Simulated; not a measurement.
# NH3, revPBE: a self-consistent calculation at fixed positions

Program: an electronic-structure code (development build), plane waves with its own PAW datasets. The system is an isolated atom, molecule or cluster in a periodic box.

## Input

Lengths are in Å, energies in eV and positions fractional. Keys for the starting density, mixing and convergence are left out.

```yaml
crystal:
  lattice:
    - [8.793565, 0.0, 0.0]
    - [0.0, 7.734499, 0.0]
    - [0.0, 0.0, 8.496596]
  atoms:
    - { symbol: "N", position: [0.513592586, 0.5413659, 0.468504234] }
    - { symbol: H, position: [0.596602151, 0.4586341, 0.417497213] }
    - { symbol: H, position: [0.507700538, 0.491173686, 0.582502787] }
    - { symbol: H, position: [0.403397849, 0.486613023, 0.42547665] }
kpoints:
  mp_grid: { grid: [1, 1, 1], shift: [0.0, 0.0, 0.0] }
magnetization:
  spin_polarized: false
scf:
  occupations: { method: fermi_dirac }
  lower_state_search: "off"
hamiltonian:
  pseudopotentials: { kind: paw }
  xc: revpbe
basis:
  ecutwfc: 420
```

## Result

- Free energy: -433.9771 eV per cell, -108.4943 eV per atom (its zero depends on the PAW datasets)
- Energy extrapolated to zero smearing: -433.9771 eV per cell
- Valence electrons: 8
- k-points at the start of the run: 1
- Spin: not polarised

Electrons near each atom are the smooth valence density's integral over a sphere (radii in Å: N 1.02, H 0.66). The spheres may overlap, only waves up to 11 Å⁻¹ are summed, and the values aren't ionic charges.

| Atom | Electrons |
|---|---|
| N 1 | 5.25 |
| H 2 | 0.89 |
| H 3 | 0.93 |
| H 4 | 0.81 |

Long-wave Fourier components of the smooth valence density, as its integral over the cell times exp(-iG·r), in electrons:

| h k l | d, Å | Re | Im |
|---|---|---|---|
| 1 0 0 | 8.794 | -7.30 | 0.48 |
| 0 0 1 | 8.497 | -7.17 | -1.38 |
| 0 1 0 | 7.734 | -7.18 | 1.06 |
| 1 0 1 | 6.110 | 6.65 | 0.76 |
| 1 0 -1 | 6.110 | 6.49 | -1.63 |
| 1 1 0 | 5.808 | 6.51 | -1.45 |
| 1 -1 0 | 5.808 | 6.62 | 0.61 |
| 0 1 1 | 5.720 | 6.62 | 0.23 |
| 0 1 -1 | 5.720 | 6.29 | -2.23 |
| 1 1 1 | 4.795 | -6.09 | 0.28 |
| 1 1 -1 | 4.795 | -5.62 | 2.42 |
| 1 -1 1 | 4.795 | -5.87 | -1.65 |
| 1 -1 -1 | 4.795 | -6.07 | 0.46 |
| 2 0 0 | 4.397 | 5.59 | -0.82 |

This state isn't known to be the ground state.
